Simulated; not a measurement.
# In2Li2O4, a composed functional: a self-consistent calculation at fixed positions

Program: an electronic-structure code (development build), plane waves with its own PAW datasets. The cell matches entry 1538284 of the Crystallography Open Database, at 1.049 times its volume per atom.

## Input

Lengths are in Å, energies in eV and positions fractional. Keys for the starting density, mixing and convergence are left out.

```yaml
crystal:
  lattice:
    - [0.0, 4.448461, 0.0]
    - [4.448461, 0.0, 0.0]
    - [2.224231, 2.224231, -4.749225]
  atoms:
    - { symbol: In, position: [0.0, 0.0, 0.0] }
    - { symbol: In, position: [0.75, 0.25, 0.5] }
    - { symbol: Li, position: [0.5, 0.5, 0.0] }
    - { symbol: Li, position: [0.25, 0.75, 0.5] }
    - { symbol: O, position: [0.25, 0.25, 0.5] }
    - { symbol: O, position: [0.0, 0.5, 0.0] }
    - { symbol: O, position: [0.5, 0.0, 0.0] }
    - { symbol: O, position: [0.75, 0.75, 0.5] }
kpoints:
  mp_grid: { grid: [3, 3, 2], shift: [0, 0, 0] }
magnetization:
  spin_polarized: false
scf:
  occupations: { method: fermi_dirac, width: 0.0516 }
hamiltonian:
  pseudopotentials: { kind: paw }
  xc:
    exchange: pbe
    correlation: pbe
    exx: { coeff: 0.244, omega: 0.333 }
basis:
  ecutwfc: 420
```

## Result

The hybrid ran on the mesh above. Its free energy and density were then corrected to a 5×5×4 mesh, by adding the change that a PBE run showed between the two meshes.

- Free energy: -13884.6094 eV per cell, -1735.5762 eV per atom (its zero depends on the PAW datasets)
- Valence electrons: 56
- k-points at the start of the run: 8
- Spin: not polarised

Electrons near each atom are the smooth valence density's integral over a sphere (radii in Å: In 1.40, Li 1.40, O 0.95). The spheres may overlap, only waves up to 11 Å⁻¹ are summed, and the values aren't ionic charges.

| Atom | Electrons |
|---|---|
| In 1 | 11.39 |
| In 2 | 11.39 |
| Li 3 | 2.88 |
| Li 4 | 2.88 |
| O 5 | 5.65 |
| O 6 | 5.65 |
| O 7 | 5.65 |
| O 8 | 5.65 |

Long-wave Fourier components of the smooth valence density, as its integral over the cell times exp(-iG·r), in electrons:

| h k l | d, Å | Re | Im |
|---|---|---|---|
| 0 1 0 | 4.029 | 6.99 | -6.99 |
| 0 1 1 | 4.029 | 6.99 | 6.99 |
| 1 0 0 | 4.029 | 6.99 | 6.99 |
| 1 0 1 | 4.029 | 6.99 | -6.99 |
| 1 1 0 | 2.623 | 0.36 | 0.00 |
| 1 1 2 | 2.623 | 0.36 | 0.00 |
| 1 -1 1 | 2.623 | 0.36 | 0.00 |
| 1 -1 -1 | 2.623 | 0.36 | 0.00 |
| 0 1 2 | 2.579 | 4.79 | -4.79 |
| 0 1 -1 | 2.579 | 4.79 | 4.79 |
| 1 0 2 | 2.579 | 4.79 | 4.79 |
| 1 0 -1 | 2.579 | 4.79 | -4.79 |
| 0 0 2 | 2.375 | 30.3 | 0.00 |
| 0 2 1 | 2.224 | 28.2 | 0.00 |

This state isn't known to be the ground state.
